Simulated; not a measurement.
# S6PdTa2Au, PBE: a self-consistent calculation at fixed positions

Program: an electronic-structure code (development build), plane waves with its own PAW datasets. The cell is a crystal's, with a point defect. It was generated, and needn't be a real material.

## Input

Lengths are in Å, energies in eV and positions fractional. Keys for the starting density, mixing and convergence are left out.

```yaml
crystal:
  lattice:
    - [0.002227, 3.39545, -0.027081]
    - [6.105406, -1.693713, 0.041996]
    - [-1.671737, 1.771028, -9.373431]
  atoms:
    - { symbol: S, position: [0.899242, 0.762962, 0.776114] }
    - { symbol: S, position: [0.006179, 0.204952, 0.250619] }
    - { symbol: Pd, position: [0.963839, 0.009503, 0.027484] }
    - { symbol: S, position: [0.809834, 0.663796, 0.135232] }
    - { symbol: S, position: [0.233746, 0.309782, 0.869669] }
    - { symbol: Ta, position: [0.284621, 0.902309, 0.290991] }
    - { symbol: Ta, position: [0.747162, 0.074657, 0.684333] }
    - { symbol: S, position: [0.351828, 0.230645, 0.54118] }
    - { symbol: S, position: [0.664357, 0.804044, 0.462427] }
    - { symbol: Au, position: [0.378391, 0.439176, 0.426582] }
kpoints:
  mp_grid: { grid: [6, 3, 2], shift: [0.5, 0.5, 0.0] }
magnetization:
  spin_polarized: false
scf:
  occupations: { method: gaussian, width: 0.0441 }
  lower_state_search: "off"
hamiltonian:
  pseudopotentials: { kind: paw }
  xc: pbe
total_charge: 1
basis:
  ecutwfc: 420
```

## Result

- Free energy: -45411.5848 eV per cell, -4541.1585 eV per atom (its zero depends on the PAW datasets)
- Energy extrapolated to zero smearing: -45411.5848 eV per cell
- Valence electrons: 98
- k-points at the start of the run: 18
- Spin: not polarised

Electrons near each atom are the smooth valence density's integral over a sphere (radii in Å: S 1.32, Pd 1.40, Ta 1.40, Au 1.40). The spheres may overlap, only waves up to 11 Å⁻¹ are summed, and the values aren't ionic charges.

| Atom | Electrons |
|---|---|
| S 1 | 5.06 |
| S 2 | 5.59 |
| Pd 3 | 17.18 |
| S 4 | 5.26 |
| S 5 | 5.12 |
| Ta 6 | 11.09 |
| Ta 7 | 11.02 |
| S 8 | 6.50 |
| S 9 | 5.72 |
| Au 10 | 18.59 |

Long-wave Fourier components of the smooth valence density, as its integral over the cell times exp(-iG·r), in electrons:

| h k l | d, Å | Re | Im |
|---|---|---|---|
| 0 0 1 | 9.351 | -9.33 | -11.5 |
| 0 1 0 | 6.006 | 18.3 | -6.22 |
| 0 1 -1 | 5.528 | 11.8 | 1.84 |
| 0 1 1 | 4.684 | 23.4 | 8.56 |
| 0 0 2 | 4.676 | 7.00 | 6.10 |
| 0 1 -2 | 4.062 | -6.43 | 10.5 |
| 0 1 2 | 3.404 | -3.89 | -20.1 |
| 1 -1 1 | 3.251 | -1.21 | -6.72 |
| 1 0 0 | 3.240 | 4.82 | -4.10 |
| 1 0 1 | 3.204 | 11.7 | 11.1 |
| 1 -1 0 | 3.180 | 25.6 | 9.22 |
| 0 0 3 | 3.117 | 9.41 | -14.4 |
| 0 2 -1 | 3.023 | -6.24 | -4.03 |
| 0 2 0 | 3.003 | 13.5 | 7.08 |

This state isn't known to be the ground state.
